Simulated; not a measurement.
# Ag4O4Ni2, r2SCAN +U: a self-consistent calculation at fixed positions

Program: an electronic-structure code (development build), plane waves with its own PAW datasets. The cell matches entry 1528977 of the Crystallography Open Database, at 0.977 times its volume per atom.

## Input

Lengths are in Å, energies in eV and positions fractional. Keys for the starting density, mixing and convergence are left out.

```yaml
crystal:
  lattice:
    - [2.89235141, 1.66990155, 15.93709539]
    - [-1.4461757, 0.83495078, 7.96854769]
    - [0.0, -1.66990155, 7.96854769]
  atoms:
    - { symbol: Ag, position: [0.10685, 0.2137, 0.2137] }
    - { symbol: Ag, position: [0.60685, 0.2137, 0.2137] }
    - { symbol: Ag, position: [0.39315, 0.7863, 0.7863] }
    - { symbol: Ag, position: [0.89315, 0.7863, 0.7863] }
    - { symbol: O, position: [0.1881, 0.3762, 0.3762] }
    - { symbol: O, position: [0.6881, 0.3762, 0.3762] }
    - { symbol: O, position: [0.3119, 0.6238, 0.6238] }
    - { symbol: O, position: [0.8119, 0.6238, 0.6238] }
    - { symbol: Ni, position: [0.0, 0.0, 0.0], spin: 2.0 }
    - { symbol: Ni, position: [0.5, 0.0, 0.0], spin: 2.0 }
kpoints:
  mp_grid: { grid: [4, 7, 7], shift: [0.0, 0.0, 0.0] }
magnetization:
  spin_polarized: true
scf:
  occupations: { method: fermi_dirac }
hamiltonian:
  pseudopotentials: { kind: paw }
  xc: r2scan
  hubbard:
    projectors: all-electron-ortho-atomic
    sites:
      - { species: Ni, l: d, u_eff: 5.7 }
      - { species: O, l: p, u_eff: 4.26 }
basis:
  ecutwfc: 500
```

## Result

- Free energy: -44366.9470 eV per cell, -4436.6947 eV per atom (its zero depends on the PAW datasets)
- Energy extrapolated to zero smearing: -44366.8964 eV per cell
- Valence electrons: 136
- k-points at the start of the run: 60
- Spin: collinear
- Total spin moment of the cell: about 2.6 μB

Electrons near each atom are the smooth valence density's integral over a sphere (radii in Å: Ag 1.40, O 0.95, Ni 1.38). The spheres may overlap, only waves up to 11 Å⁻¹ are summed, and the values aren't ionic charges. The spin moments are the program's own, from other spheres that don't overlap.

| Atom | Electrons | Spin moment, μB |
|---|---|---|
| Ag 1 | 18.05 | -0.01 |
| Ag 2 | 18.05 | -0.01 |
| Ag 3 | 18.05 | -0.01 |
| Ag 4 | 18.05 | -0.01 |
| O 5 | 5.75 | -0.18 |
| O 6 | 5.75 | -0.18 |
| O 7 | 5.75 | -0.18 |
| O 8 | 5.75 | -0.18 |
| Ni 9 | 18.27 | 1.55 |
| Ni 10 | 18.27 | 1.55 |

Long-wave Fourier components of the smooth valence density, as its integral over the cell times exp(-iG·r), in electrons:

| h k l | d, Å | Re | Im |
|---|---|---|---|
| 2 1 1 | 7.968 | 5.30 | 0.00 |
| 4 2 2 | 3.984 | 17.3 | 0.00 |
| 6 3 3 | 2.656 | 53.1 | 0.00 |
| 0 0 1 | 2.491 | 23.0 | 0.00 |
| 0 1 0 | 2.491 | 23.0 | 0.00 |
| 2 0 0 | 2.491 | 23.0 | 0.00 |
| 2 0 1 | 2.452 | -13.9 | 0.00 |
| 2 1 0 | 2.452 | -13.9 | 0.00 |
| 0 1 1 | 2.452 | -13.9 | 0.00 |
| 2 2 1 | 2.310 | 33.1 | 0.00 |
| 2 1 2 | 2.310 | 33.1 | 0.00 |
| 4 1 1 | 2.310 | 33.1 | 0.00 |
| 4 2 1 | 2.219 | 67.7 | 0.00 |
| 4 1 2 | 2.219 | 67.7 | 0.00 |

This state isn't known to be the ground state.
